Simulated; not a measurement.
# Ag2Cd4Ga2S8, PBE: a self-consistent calculation at fixed positions

Program: an electronic-structure code (development build), plane waves with its own PAW datasets. The cell is strained, with displaced atoms. It was generated, and needn't be a real material.

## Input

Lengths are in Å, energies in eV and positions fractional. Keys for the starting density, mixing and convergence are left out.

```yaml
crystal:
  lattice:
    - [8.117487, 0.049629, -0.037746]
    - [0.042311, 6.635148, 0.059989]
    - [-0.030614, 0.057067, 6.63121]
  atoms:
    - { symbol: Ag, position: [0.997039, 0.32252, 0.511723] }
    - { symbol: Ag, position: [0.502159, 0.660365, 0.010294] }
    - { symbol: Cd, position: [0.249242, 0.822233, 0.507798] }
    - { symbol: Cd, position: [0.242827, 0.171172, 0.013155] }
    - { symbol: Cd, position: [0.744508, 0.816958, 0.504662] }
    - { symbol: Cd, position: [0.754493, 0.176866, 0.024945] }
    - { symbol: Ga, position: [0.497175, 0.322236, 0.506851] }
    - { symbol: Ga, position: [0.996524, 0.667633, 0.006239] }
    - { symbol: S, position: [0.254211, 0.172228, 0.391751] }
    - { symbol: S, position: [0.234747, 0.821285, 0.90472] }
    - { symbol: S, position: [0.736391, 0.167893, 0.39249] }
    - { symbol: S, position: [0.771301, 0.824119, 0.895007] }
    - { symbol: S, position: [0.003173, 0.672129, 0.369952] }
    - { symbol: S, position: [0.491696, 0.313134, 0.850631] }
    - { symbol: S, position: [0.494886, 0.640661, 0.399491] }
    - { symbol: S, position: [0.000789, 0.366685, 0.888175] }
kpoints:
  mp_grid: { grid: [3, 3, 3], shift: [0.0, 0.5, 0.0] }
magnetization:
  spin_polarized: false
scf:
  occupations: { method: fermi_dirac }
  lower_state_search: "off"
hamiltonian:
  pseudopotentials: { kind: paw }
  xc: pbe
basis:
  ecutwfc: 420
```

## Result

- Free energy: -62989.9845 eV per cell, -3936.8740 eV per atom (its zero depends on the PAW datasets)
- Energy extrapolated to zero smearing: -62989.9844 eV per cell
- Valence electrons: 192
- k-points at the start of the run: 14
- Spin: not polarised

Electrons near each atom are the smooth valence density's integral over a sphere (radii in Å: Ag 1.40, Cd 1.40, Ga 1.40, S 1.32). The spheres may overlap, only waves up to 11 Å⁻¹ are summed, and the values aren't ionic charges.

| Atom | Electrons |
|---|---|
| Ag 1 | 18.15 |
| Ag 2 | 18.06 |
| Cd 3 | 18.86 |
| Cd 4 | 18.86 |
| Cd 5 | 18.84 |
| Cd 6 | 18.79 |
| Ga 7 | 12.31 |
| Ga 8 | 12.43 |
| S 9 | 5.45 |
| S 10 | 5.43 |
| S 11 | 5.47 |
| S 12 | 5.44 |
| S 13 | 5.45 |
| S 14 | 5.43 |
| S 15 | 5.49 |
| S 16 | 5.52 |

Long-wave Fourier components of the smooth valence density, as the integral over the cell of the density times exp(-iG·r), in electrons:

| h k l | d, Å | Re | Im |
|---|---|---|---|
| 1 0 0 | 8.117 | 1.47 | -0.03 |
| 0 1 0 | 6.634 | 2.56 | -0.41 |
| 0 0 1 | 6.630 | -0.61 | -2.39 |
| 1 1 0 | 5.169 | 0.64 | -8.61 |
| 1 0 -1 | 5.159 | -7.44 | -0.69 |
| 1 0 1 | 5.111 | -4.60 | 0.79 |
| 1 -1 0 | 5.105 | 1.26 | 6.70 |
| 0 1 1 | 4.732 | -2.00 | -12.3 |
| 0 1 -1 | 4.649 | 0.49 | -8.91 |
| 1 1 1 | 4.092 | 4.24 | -2.14 |
| 1 -1 -1 | 4.084 | 3.40 | -0.86 |
| 1 1 -1 | 4.061 | 4.16 | 1.77 |
| 2 0 0 | 4.058 | -12.1 | -0.50 |
| 1 -1 1 | 4.007 | 5.49 | -0.32 |

This state isn't known to be the ground state.
